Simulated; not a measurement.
# Rb2Sn2As2, a composed functional: a self-consistent calculation at fixed positions

Program: an electronic-structure code (development build), plane waves with its own PAW datasets. The cell is a known structure type with other elements put in, then strained and with its atoms displaced. It was generated, and needn't be a real material.

## Input

Lengths are in Å, energies in eV and positions fractional. Keys for the starting density, mixing and convergence are left out.

```yaml
crystal:
  lattice:
    - [4.21277, -0.003128, -0.004365]
    - [-2.109094, 3.660302, -0.005791]
    - [-0.013639, -0.028766, 13.154243]
  atoms:
    - { symbol: Rb, position: [0.316433, 0.676272, 0.992906] }
    - { symbol: Rb, position: [0.650435, 0.293003, 0.50819] }
    - { symbol: Sn, position: [0.002723, 0.008128, 0.282736] }
    - { symbol: Sn, position: [0.008409, 0.992858, 0.777982] }
    - { symbol: As, position: [0.326353, 0.66478, 0.672785] }
    - { symbol: As, position: [0.668749, 0.3391, 0.183105] }
kpoints:
  mp_grid: { grid: [5, 5, 2], shift: [0.0, 0.0, 0.0] }
magnetization:
  spin_polarized: false
scf:
  occupations: { method: fermi_dirac }
  lower_state_search: "off"
hamiltonian:
  pseudopotentials: { kind: paw }
  xc: { exchange: r2scan, correlation: pbe }
basis:
  ecutwfc: 500
```

## Result

- Free energy: -28362.6021 eV per cell, -4727.1004 eV per atom (its zero depends on the PAW datasets)
- Energy extrapolated to zero smearing: -28362.6017 eV per cell
- Valence electrons: 76
- k-points at the start of the run: 26
- Spin: not polarised

Electrons near each atom are the smooth valence density's integral over a sphere (radii in Å: Rb 1.40, Sn 1.40, As 1.40). The spheres may overlap, only waves up to 11 Å⁻¹ are summed, and the values aren't ionic charges.

| Atom | Electrons |
|---|---|
| Rb 1 | 7.49 |
| Rb 2 | 7.51 |
| Sn 3 | 12.14 |
| Sn 4 | 12.13 |
| As 5 | 14.06 |
| As 6 | 14.06 |

Long-wave Fourier components of the smooth valence density, as its integral over the cell times exp(-iG·r), in electrons:

| h k l | d, Å | Re | Im |
|---|---|---|---|
| 0 0 1 | 13.154 | -1.26 | 0.45 |
| 0 0 2 | 6.577 | -25.0 | -12.5 |
| 0 0 3 | 4.385 | 1.28 | 3.48 |
| 0 1 0 | 3.659 | 3.46 | -0.29 |
| 1 -1 0 | 3.653 | 0.98 | -0.96 |
| 1 0 0 | 3.649 | 3.07 | -1.35 |
| 0 1 -1 | 3.529 | 17.1 | 0.86 |
| 0 1 1 | 3.521 | -18.9 | 1.37 |
| 1 -1 1 | 3.520 | -15.9 | -1.51 |
| 1 -1 -1 | 3.520 | 16.4 | -0.30 |
| 1 0 -1 | 3.519 | -17.2 | -0.29 |
| 1 0 1 | 3.512 | 18.8 | 0.17 |
| 0 0 4 | 3.288 | 16.2 | 8.22 |
| 0 1 -2 | 3.203 | -12.4 | -14.6 |

This state isn't known to be the ground state.
